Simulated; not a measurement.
# GaTa4Se8, PBE: a self-consistent calculation at fixed positions

Program: an electronic-structure code (development build), plane waves with its own PAW datasets. The cell matches entry 4100182 of the Crystallography Open Database, at 1.005 times its volume per atom.

## Input

Lengths are in Å, energies in eV and positions fractional. Keys for the starting density, mixing and convergence are left out.

```yaml
crystal:
  lattice:
    - [0.0, 5.187721, 5.187721]
    - [5.187721, 0.0, 5.187721]
    - [5.187721, 5.187721, 0.0]
  atoms:
    - { symbol: Ga, position: [0.0, 0.0, 0.0] }
    - { symbol: Ta, position: [0.60247, 0.60247, 0.60247] }
    - { symbol: Ta, position: [0.19259, 0.60247, 0.60247] }
    - { symbol: Ta, position: [0.60247, 0.60247, 0.19259] }
    - { symbol: Ta, position: [0.60247, 0.19259, 0.60247] }
    - { symbol: Se, position: [0.3643, 0.3643, 0.3643] }
    - { symbol: Se, position: [0.9071, 0.3643, 0.3643] }
    - { symbol: Se, position: [0.3643, 0.3643, 0.9071] }
    - { symbol: Se, position: [0.3643, 0.9071, 0.3643] }
    - { symbol: Se, position: [0.8646, 0.8646, 0.8646] }
    - { symbol: Se, position: [0.4062, 0.8646, 0.8646] }
    - { symbol: Se, position: [0.8646, 0.8646, 0.4062] }
    - { symbol: Se, position: [0.8646, 0.4062, 0.8646] }
kpoints:
  mp_grid: { grid: [3, 3, 3], shift: [0.0, 0.0, 0.0] }
magnetization:
  spin_polarized: false
scf:
  occupations: { method: fermi_dirac }
  lower_state_search: "off"
hamiltonian:
  pseudopotentials: { kind: paw }
  xc: pbe
basis:
  ecutwfc: 420
```

## Result

- Free energy: -87274.4232 eV per cell, -6713.4172 eV per atom (its zero depends on the PAW datasets)
- Energy extrapolated to zero smearing: -87274.3308 eV per cell
- Valence electrons: 193
- k-points at the start of the run: 4
- Spin: not polarised

Electrons near each atom are the smooth valence density's integral over a sphere (radii in Å: Ga 1.40, Ta 1.40, Se 1.40). The spheres may overlap, only waves up to 11 Å⁻¹ are summed, and the values aren't ionic charges.

| Atom | Electrons |
|---|---|
| Ga 1 | 12.15 |
| Ta 2 | 11.30 |
| Ta 3 | 11.30 |
| Ta 4 | 11.30 |
| Ta 5 | 11.30 |
| Se 6 | 15.28 |
| Se 7 | 15.28 |
| Se 8 | 15.28 |
| Se 9 | 15.28 |
| Se 10 | 15.16 |
| Se 11 | 15.16 |
| Se 12 | 15.16 |
| Se 13 | 15.16 |

Long-wave Fourier components of the smooth valence density, as its integral over the cell times exp(-iG·r), in electrons:

| h k l | d, Å | Re | Im |
|---|---|---|---|
| 0 1 0 | 5.990 | -10.3 | 9.06 |
| 1 0 0 | 5.990 | -10.3 | 9.06 |
| 0 0 1 | 5.990 | -10.3 | 9.06 |
| 1 1 1 | 5.990 | -10.3 | -9.06 |
| 0 1 1 | 5.188 | 7.91 | 0.00 |
| 1 0 1 | 5.188 | 7.91 | 0.00 |
| 1 1 0 | 5.188 | 7.91 | 0.00 |
| 1 -1 0 | 3.668 | 14.1 | 0.00 |
| 0 1 -1 | 3.668 | 14.1 | 0.00 |
| 1 0 -1 | 3.668 | 14.1 | 0.00 |
| 1 1 2 | 3.668 | 14.1 | 0.00 |
| 1 2 1 | 3.668 | 14.1 | 0.00 |
| 2 1 1 | 3.668 | 14.1 | 0.00 |
| 0 2 1 | 3.128 | 15.3 | 9.31 |

This state isn't known to be the ground state.
